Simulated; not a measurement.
# Sr2C2O6, r2SCAN: a self-consistent calculation at fixed positions

Program: an electronic-structure code (development build), plane waves with its own PAW datasets. The cell is a known structure type with other elements put in, at an estimated volume, with no exact symmetry. It was generated, and needn't be a real material.

## Input

Lengths are in Å, energies in eV and positions fractional. Keys for the starting density, mixing and convergence are left out.

```yaml
crystal:
  lattice:
    - [5.97234606, 0.0030159, 0.00738764]
    - [0.00251291, 4.85456024, 0.05071358]
    - [-1.20750634, 0.03876153, 3.88766784]
  atoms:
    - { symbol: Sr, position: [0.708902, 0.228511, 0.376909] }
    - { symbol: Sr, position: [0.339657, 0.74819, 0.710117] }
    - { symbol: C, position: [0.171369, 0.240073, 0.064249] }
    - { symbol: C, position: [0.8241, 0.738451, 0.922825] }
    - { symbol: O, position: [0.107688, 0.271136, 0.670481] }
    - { symbol: O, position: [0.901992, 0.72904, 0.312074] }
    - { symbol: O, position: [0.340255, 0.476144, 0.16583] }
    - { symbol: O, position: [0.689316, 0.988125, 0.830012] }
    - { symbol: O, position: [0.683008, 0.504914, 0.801994] }
    - { symbol: O, position: [0.295937, 0.032203, 0.155569] }
kpoints:
  mp_grid: { grid: [3, 4, 5], shift: [0.5, 0.0, 0.0] }
magnetization:
  spin_polarized: false
scf:
  occupations: { method: fermi_dirac }
  lower_state_search: "off"
hamiltonian:
  pseudopotentials: { kind: paw }
  xc: r2scan
basis:
  ecutwfc: 500
```

## Result

- Free energy: -11023.7435 eV per cell, -1102.3744 eV per atom (its zero depends on the PAW datasets)
- Energy extrapolated to zero smearing: -11023.7379 eV per cell
- Valence electrons: 64
- k-points at the start of the run: 31
- Spin: not polarised

Electrons near each atom are the smooth valence density's integral over a sphere (radii in Å: Sr 1.40, C 1.06, O 0.95). The spheres may overlap, only waves up to 11 Å⁻¹ are summed, and the values aren't ionic charges.

| Atom | Electrons |
|---|---|
| Sr 1 | 8.34 |
| Sr 2 | 8.29 |
| C 3 | 4.84 |
| C 4 | 4.40 |
| O 5 | 5.69 |
| O 6 | 5.67 |
| O 7 | 5.79 |
| O 8 | 5.87 |
| O 9 | 5.85 |
| O 10 | 6.06 |

Long-wave Fourier components of the smooth valence density, as the integral over the cell of the density times exp(-iG·r), in electrons:

| h k l | d, Å | Re | Im |
|---|---|---|---|
| 1 0 0 | 5.706 | -3.12 | 0.89 |
| 0 1 0 | 4.854 | -0.76 | -1.29 |
| 0 0 1 | 3.889 | 3.71 | 2.22 |
| 1 0 -1 | 3.774 | 0.41 | -1.26 |
| 1 1 0 | 3.710 | -1.45 | -0.88 |
| 1 -1 0 | 3.684 | 1.98 | 1.22 |
| 0 1 1 | 3.066 | -2.38 | 1.27 |
| 0 1 -1 | 3.005 | 4.18 | 2.60 |
| 1 -1 -1 | 3.002 | 16.8 | 1.22 |
| 1 1 -1 | 2.958 | -14.5 | -0.83 |
| 2 0 0 | 2.853 | -17.1 | 1.66 |
| 1 0 1 | 2.846 | -7.25 | -4.57 |
| 2 0 -1 | 2.714 | -16.8 | 2.33 |
| 1 1 1 | 2.475 | 4.17 | 0.36 |

This state isn't known to be the ground state.
